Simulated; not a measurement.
# SeRb2Br6, PBE: a self-consistent calculation at fixed positions

Program: an electronic-structure code (development build), plane waves with its own PAW datasets. The cell is a known structure type with other elements put in, then strained and with its atoms displaced. It was generated, and needn't be a real material.

## Input

Lengths are in Å, energies in eV and positions fractional. Keys for the starting density, mixing and convergence are left out.

```yaml
crystal:
  lattice:
    - [0.03579, 5.149109, 5.293166]
    - [4.96573, 0.088968, 5.239988]
    - [4.981323, 5.111524, 0.073375]
  atoms:
    - { symbol: Se, position: [0.004254, 0.992403, 8.2e-05] }
    - { symbol: Rb, position: [0.26113, 0.234677, 0.251163] }
    - { symbol: Rb, position: [0.769023, 0.730709, 0.741105] }
    - { symbol: Br, position: [0.760964, 0.251984, 0.223659] }
    - { symbol: Br, position: [0.245132, 0.766151, 0.234344] }
    - { symbol: Br, position: [0.236304, 0.750854, 0.766481] }
    - { symbol: Br, position: [0.7576, 0.232265, 0.769571] }
    - { symbol: Br, position: [0.240449, 0.23584, 0.780341] }
    - { symbol: Br, position: [0.762433, 0.747687, 0.250816] }
kpoints:
  mp_grid: { grid: [3, 3, 3], shift: [0.5, 0.0, 0.0] }
magnetization:
  spin_polarized: false
scf:
  occupations: { method: fermi_dirac }
  lower_state_search: "off"
hamiltonian:
  pseudopotentials: { kind: paw }
  xc: pbe
basis:
  ecutwfc: 420
```

## Result

- Free energy: -28709.9842 eV per cell, -3189.9982 eV per atom (its zero depends on the PAW datasets)
- Energy extrapolated to zero smearing: -28709.9842 eV per cell
- Valence electrons: 76
- k-points at the start of the run: 14
- Spin: not polarised

Electrons near each atom are the smooth valence density's integral over a sphere (radii in Å: Se 1.40, Rb 1.40, Br 1.40). The spheres may overlap, only waves up to 11 Å⁻¹ are summed, and the values aren't ionic charges.

| Atom | Electrons |
|---|---|
| Se 1 | 15.17 |
| Rb 2 | 7.45 |
| Rb 3 | 7.45 |
| Br 4 | 6.15 |
| Br 5 | 6.13 |
| Br 6 | 6.16 |
| Br 7 | 6.13 |
| Br 8 | 6.09 |
| Br 9 | 6.08 |

Long-wave Fourier components of the smooth valence density, as its integral over the cell times exp(-iG·r), in electrons:

| h k l | d, Å | Re | Im |
|---|---|---|---|
| 1 1 1 | 5.949 | 15.6 | 0.28 |
| 1 0 0 | 5.892 | 16.5 | -0.38 |
| 0 0 1 | 5.839 | 17.3 | -0.12 |
| 0 1 0 | 5.814 | 15.4 | 0.65 |
| 1 1 0 | 5.229 | 10.8 | -0.39 |
| 1 0 1 | 5.085 | 10.7 | 0.08 |
| 0 1 1 | 4.955 | 10.7 | -1.85 |
| 2 1 1 | 3.691 | 14.4 | 0.34 |
| 1 2 1 | 3.603 | 14.1 | 2.09 |
| 0 1 -1 | 3.601 | 14.5 | -0.12 |
| 1 0 -1 | 3.590 | 14.4 | -1.98 |
| 1 1 2 | 3.567 | 14.3 | -0.50 |
| 1 -1 0 | 3.531 | 14.0 | -3.37 |
| 2 2 1 | 3.157 | 9.89 | 0.48 |

This state isn't known to be the ground state.
